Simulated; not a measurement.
# Co2Cl4, PBEsol: a self-consistent calculation at fixed positions

Program: an electronic-structure code (development build), plane waves with its own PAW datasets. The cell is a known structure type with other elements put in, at an estimated volume. It was generated, and needn't be a real material.

## Input

Lengths are in Å, energies in eV and positions fractional. Keys for the starting density, mixing and convergence are left out.

```yaml
crystal:
  lattice:
    - [3.59449327, 6.22583783, 0.0]
    - [-1.79724663, 3.11291891, 0.0]
    - [0.0, 0.0, 5.94807589]
  atoms:
    - { symbol: Co, position: [0.0, 0.0, 0.0], spin: 3, spin_axis: [-0.79974, 0.40953, -0.43898] }
    - { symbol: Co, position: [0.5, 0.0, 0.0], spin: 3, spin_axis: [-0.58105, -0.22347, 0.78259] }
    - { symbol: Cl, position: [0.166665, 0.33334, 0.25] }
    - { symbol: Cl, position: [0.666665, 0.33334, 0.25] }
    - { symbol: Cl, position: [0.333335, 0.66666, 0.75] }
    - { symbol: Cl, position: [0.833335, 0.66666, 0.75] }
kpoints:
  mp_grid: { grid: [3, 6, 3], shift: [0.0, 0.0, 0.0] }
magnetization:
  noncollinear: true
  spin_orbit: false
scf:
  occupations: { method: fermi_dirac, width: 0.1259 }
hamiltonian:
  pseudopotentials: { kind: paw }
  xc: pbesol
basis:
  ecutwfc: 420
```

## Result

- Free energy: -14431.6796 eV per cell, -2405.2799 eV per atom (its zero depends on the PAW datasets)
- Energy extrapolated to zero smearing: -14431.4861 eV per cell
- Valence electrons: 62
- k-points at the start of the run: 20
- Spin: spinor wavefunctions
- Total spin moment of the cell: about (-5.8, 0.8, 1.4) μB

Electrons near each atom are the smooth valence density's integral over a sphere (radii in Å: Co 1.39, Cl 1.28). The spheres may overlap, only waves up to 11 Å⁻¹ are summed, and the values aren't ionic charges. The spin moments are the program's own, under a smooth weight round each atom that overlaps its neighbours', so an atom can show some of a neighbour's spin and they needn't add up to the total.

| Atom | Electrons | Spin moment (x, y, z), μB |
|---|---|---|
| Co 1 | 15.95 | -2.34, 0.32, 0.58 |
| Co 2 | 15.95 | -2.34, 0.32, 0.58 |
| Cl 3 | 6.14 | -0.18, 0.02, 0.04 |
| Cl 4 | 6.14 | -0.18, 0.02, 0.04 |
| Cl 5 | 6.14 | -0.18, 0.02, 0.04 |
| Cl 6 | 6.14 | -0.18, 0.02, 0.04 |

Long-wave Fourier components of the smooth valence density, as its integral over the cell times exp(-iG·r), in electrons:

| h k l | d, Å | Re | Im |
|---|---|---|---|
| 0 0 1 | 5.948 | 30.8 | 0.00 |
| 2 0 0 | 3.113 | 18.0 | 0.00 |
| 0 1 0 | 3.113 | 18.0 | 0.00 |
| 2 1 0 | 3.113 | 18.0 | 0.00 |
| 0 0 2 | 2.974 | 11.1 | 0.00 |
| 2 0 1 | 2.758 | 13.2 | 0.00 |
| 2 0 -1 | 2.758 | 34.3 | 0.00 |
| 0 1 1 | 2.758 | 13.2 | 0.00 |
| 0 1 -1 | 2.758 | 34.2 | 0.00 |
| 2 1 1 | 2.758 | 34.2 | 0.00 |
| 2 1 -1 | 2.758 | 13.2 | 0.00 |
| 2 0 2 | 2.150 | 23.6 | 0.00 |
| 2 0 -2 | 2.150 | 23.9 | 0.00 |
| 0 1 2 | 2.150 | 23.6 | 0.00 |

This state isn't known to be the ground state.
